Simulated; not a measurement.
# Pd2SrIn2, a composed functional +U: a self-consistent calculation at fixed positions

Program: an electronic-structure code (development build), plane waves with its own PAW datasets. The cell is a known structure type with other elements put in, then strained and with its atoms displaced. It was generated, and needn't be a real material.

## Input

Lengths are in Å, energies in eV and positions fractional. Keys for the starting density, mixing and convergence are left out.

```yaml
crystal:
  lattice:
    - [0.041814, 4.281774, -0.011193]
    - [4.356248, 0.041814, 0.013359]
    - [2.183532, 2.174781, -5.21868]
  atoms:
    - { symbol: Pd, position: [0.676576, 0.274283, 0.460699] }
    - { symbol: Pd, position: [0.242108, 0.748246, 0.512573] }
    - { symbol: Sr, position: [0.004096, 0.935822, 0.015588] }
    - { symbol: In, position: [0.400837, 0.397081, 0.207921] }
    - { symbol: In, position: [0.646061, 0.647503, 0.727863] }
kpoints:
  mp_grid: { grid: [5, 5, 4], shift: [0.5, 0.0, 0.5] }
magnetization:
  spin_polarized: false
scf:
  occupations: { method: fermi_dirac }
  lower_state_search: "off"
hamiltonian:
  pseudopotentials: { kind: paw }
  xc: { exchange: { b88: 0.34, pbe: 0.66 }, correlation: lda }
  hubbard:
    projectors: all-electron-ortho-atomic
    sites: [{ species: Pd, l: d, u: 4.16, j: 0.49 }]
basis:
  ecutwfc: 420
```

## Result

- Free energy: -28970.2041 eV per cell, -5794.0408 eV per atom (its zero depends on the PAW datasets)
- Energy extrapolated to zero smearing: -28970.1668 eV per cell
- Valence electrons: 72
- k-points at the start of the run: 50
- Spin: not polarised

Electrons near each atom are the smooth valence density's integral over a sphere (radii in Å: Pd 1.40, Sr 1.40, In 1.40). The spheres may overlap, only waves up to 11 Å⁻¹ are summed, and the values aren't ionic charges.

| Atom | Electrons |
|---|---|
| Pd 1 | 17.83 |
| Pd 2 | 17.72 |
| Sr 3 | 8.17 |
| In 4 | 12.15 |
| In 5 | 12.02 |

Eigenvalues of the Hubbard occupation matrices (for one spin):

- Pd 1 4d: 0.95 0.95 0.96 0.97 0.97
- Pd 2 4d: 0.96 0.96 0.96 0.96 0.97

Long-wave Fourier components of the smooth valence density, as its integral over the cell times exp(-iG·r), in electrons:

| h k l | d, Å | Re | Im |
|---|---|---|---|
| 0 0 1 | 5.220 | -21.9 | -3.03 |
| 0 1 0 | 4.029 | -9.76 | 4.46 |
| 0 1 1 | 4.011 | -10.5 | 0.99 |
| 1 0 1 | 3.968 | 1.88 | 1.87 |
| 1 0 0 | 3.954 | -12.6 | 0.34 |
| 1 1 1 | 3.083 | -2.20 | -6.16 |
| 1 -1 0 | 3.024 | -1.98 | -9.32 |
| 0 1 -1 | 2.727 | 17.4 | -1.87 |
| 0 1 2 | 2.711 | 17.2 | 3.53 |
| 1 0 2 | 2.707 | 2.22 | -3.28 |
| 1 0 -1 | 2.693 | 13.1 | -2.60 |
| 1 1 0 | 2.655 | 24.5 | 5.24 |
| 1 1 2 | 2.654 | 23.3 | 7.48 |
| 1 -1 1 | 2.626 | 21.2 | 5.73 |

This state isn't known to be the ground state.
